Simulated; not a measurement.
# F6Cs2Cu, a composed functional: a self-consistent calculation at fixed positions

Program: an electronic-structure code (development build), plane waves with its own PAW datasets. The cell is a slab in vacuum. It was generated, and needn't be a real material.

## Input

Lengths are in Å, energies in eV and positions fractional. Keys for the starting density, mixing and convergence are left out.

```yaml
crystal:
  lattice:
    - [6.260409, 0.0, 0.0]
    - [-3.465102, -5.262563, 0.0]
    - [0.0, 0.0, 21.00074815]
  atoms:
    - { symbol: F, position: [0.543006, 0.490986, 0.59215453] }
    - { symbol: F, position: [0.130736, 0.913028, 0.4503528] }
    - { symbol: F, position: [0.928409, 0.501032, 0.59245487] }
    - { symbol: F, position: [0.126031, 0.309347, 0.44963919] }
    - { symbol: F, position: [0.703621, 0.899774, 0.44944738] }
    - { symbol: F, position: [0.548852, 0.121586, 0.59525252] }
    - { symbol: Cs, position: [0.022442, 0.038318, 0.58194066] }
    - { symbol: Cs, position: [0.650393, 0.370745, 0.46073703] }
    - { symbol: Cu, position: [0.973303, 0.03277, 0.40474749] }
kpoints:
  mp_grid: { grid: [4, 4, 1], shift: [0.0, 0.0, 0.0] }
magnetization:
  spin_polarized: false
scf:
  occupations: { method: gaussian, width: 0.0254 }
  lower_state_search: "off"
hamiltonian:
  pseudopotentials: { kind: paw }
  xc: { exchange: { pbe: 0.78, b88: 0.22 }, correlation: lyp }
efield:
  axis: 3
  dipole_correction: true
basis:
  ecutwfc: 420
```

## Result

- Free energy: -22823.3433 eV per cell, -2535.9270 eV per atom (its zero depends on the PAW datasets)
- Energy extrapolated to zero smearing: -22823.3339 eV per cell
- Valence electrons: 79
- k-points at the start of the run: 10
- Spin: not polarised

Electrons near each atom are the smooth valence density's integral over a sphere (radii in Å: F 0.96, Cs 1.40, Cu 1.40). The spheres may overlap, only waves up to 11 Å⁻¹ are summed, and the values aren't ionic charges.

| Atom | Electrons |
|---|---|
| F 1 | 6.45 |
| F 2 | 6.67 |
| F 3 | 6.41 |
| F 4 | 6.69 |
| F 5 | 6.71 |
| F 6 | 6.41 |
| Cs 7 | 6.66 |
| Cs 8 | 6.68 |
| Cu 9 | 19.85 |

Long-wave Fourier components of the smooth valence density, as its integral over the cell times exp(-iG·r), in electrons:

| h k l | d, Å | Re | Im |
|---|---|---|---|
| 0 0 1 | 21.001 | -69.1 | -3.20 |
| 0 0 2 | 10.500 | 42.9 | 7.07 |
| 0 0 3 | 7.000 | -9.70 | -11.7 |
| 1 -1 0 | 5.529 | 21.4 | -1.33 |
| 1 -1 1 | 5.347 | -10.5 | -9.53 |
| 1 -1 -1 | 5.347 | -26.4 | 11.9 |
| 0 1 0 | 5.263 | 18.4 | -12.8 |
| 0 0 4 | 5.250 | -19.6 | 16.2 |
| 1 0 0 | 5.229 | 19.6 | 10.1 |
| 0 1 1 | 5.105 | -14.9 | -1.63 |
| 0 1 -1 | 5.105 | -16.5 | 23.6 |
| 1 0 1 | 5.074 | -18.2 | -20.1 |
| 1 0 -1 | 5.074 | -15.3 | 3.07 |
| 1 -1 2 | 4.892 | -2.43 | 16.9 |

This state isn't known to be the ground state.
